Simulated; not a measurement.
# P2Ir2Ca, RPBE with spin-orbit coupling: a self-consistent calculation at fixed positions

Program: an electronic-structure code (development build), plane waves with its own PAW datasets. The cell is a known structure type with other elements put in, at an estimated volume. It was generated, and needn't be a real material.

## Input

Lengths are in Å, energies in eV and positions fractional. Keys for the starting density, mixing and convergence are left out.

```yaml
crystal:
  lattice:
    - [0.0, 3.764661, 0.0]
    - [3.764661, 0.0, 0.0]
    - [1.882331, 1.882331, -5.997126]
  atoms:
    - { symbol: P, position: [0.3523, 0.3523, 0.2954] }
    - { symbol: P, position: [0.6477, 0.6477, 0.7046] }
    - { symbol: Ir, position: [0.75, 0.25, 0.5], spin: 1, spin_axis: [0.28688, 0.28688, -0.914] }
    - { symbol: Ir, position: [0.25, 0.75, 0.5], spin: 1, spin_axis: [0.28688, 0.28688, -0.914] }
    - { symbol: Ca, position: [0.0, 0.0, 0.0] }
kpoints:
  mp_grid: { grid: [5, 5, 3], shift: [0.5, 0.5, 0.5] }
magnetization:
  noncollinear: true
  spin_orbit: true
scf:
  occupations: { method: fermi_dirac, width: 0.0278 }
hamiltonian:
  pseudopotentials: { kind: paw_fr }
  xc: rpbe
basis:
  ecutwfc: 420
```

## Result

- Free energy: -27302.7000 eV per cell, -5460.5400 eV per atom (its zero depends on the PAW datasets)
- Energy extrapolated to zero smearing: -27302.6973 eV per cell
- Valence electrons: 54
- k-points at the start of the run: 24
- Spin: spinor wavefunctions, with every site's spin moment under 0.01 μB

Electrons near each atom are the smooth valence density's integral over a sphere (radii in Å: P 1.39, Ir 1.40, Ca 1.40). The spheres may overlap, only waves up to 11 Å⁻¹ are summed, and the values aren't ionic charges.

| Atom | Electrons |
|---|---|
| P 1 | 5.70 |
| P 2 | 5.70 |
| Ir 3 | 16.80 |
| Ir 4 | 16.80 |
| Ca 5 | 8.40 |

Long-wave Fourier components of the smooth valence density, as the integral over the cell of the density times exp(-iG·r), in electrons:

| h k l | d, Å | Re | Im |
|---|---|---|---|
| 0 0 1 | 5.997 | -23.3 | 0.00 |
| 0 1 1 | 3.592 | 3.38 | 0.00 |
| 1 0 1 | 3.592 | 3.38 | 0.00 |
| 0 1 0 | 3.592 | 3.38 | 0.00 |
| 1 0 0 | 3.592 | 3.38 | 0.00 |
| 0 0 2 | 2.999 | 22.4 | 0.00 |
| 0 1 2 | 2.741 | 7.78 | 0.00 |
| 1 0 2 | 2.741 | 7.78 | 0.00 |
| 0 1 -1 | 2.741 | 7.78 | 0.00 |
| 1 0 -1 | 2.741 | 7.78 | 0.00 |
| 1 -1 0 | 2.662 | -9.89 | 0.00 |
| 1 1 1 | 2.662 | -9.87 | 0.00 |
| 1 1 2 | 2.433 | 19.7 | 0.00 |
| 1 -1 1 | 2.433 | 19.7 | 0.00 |

This state isn't known to be the ground state.
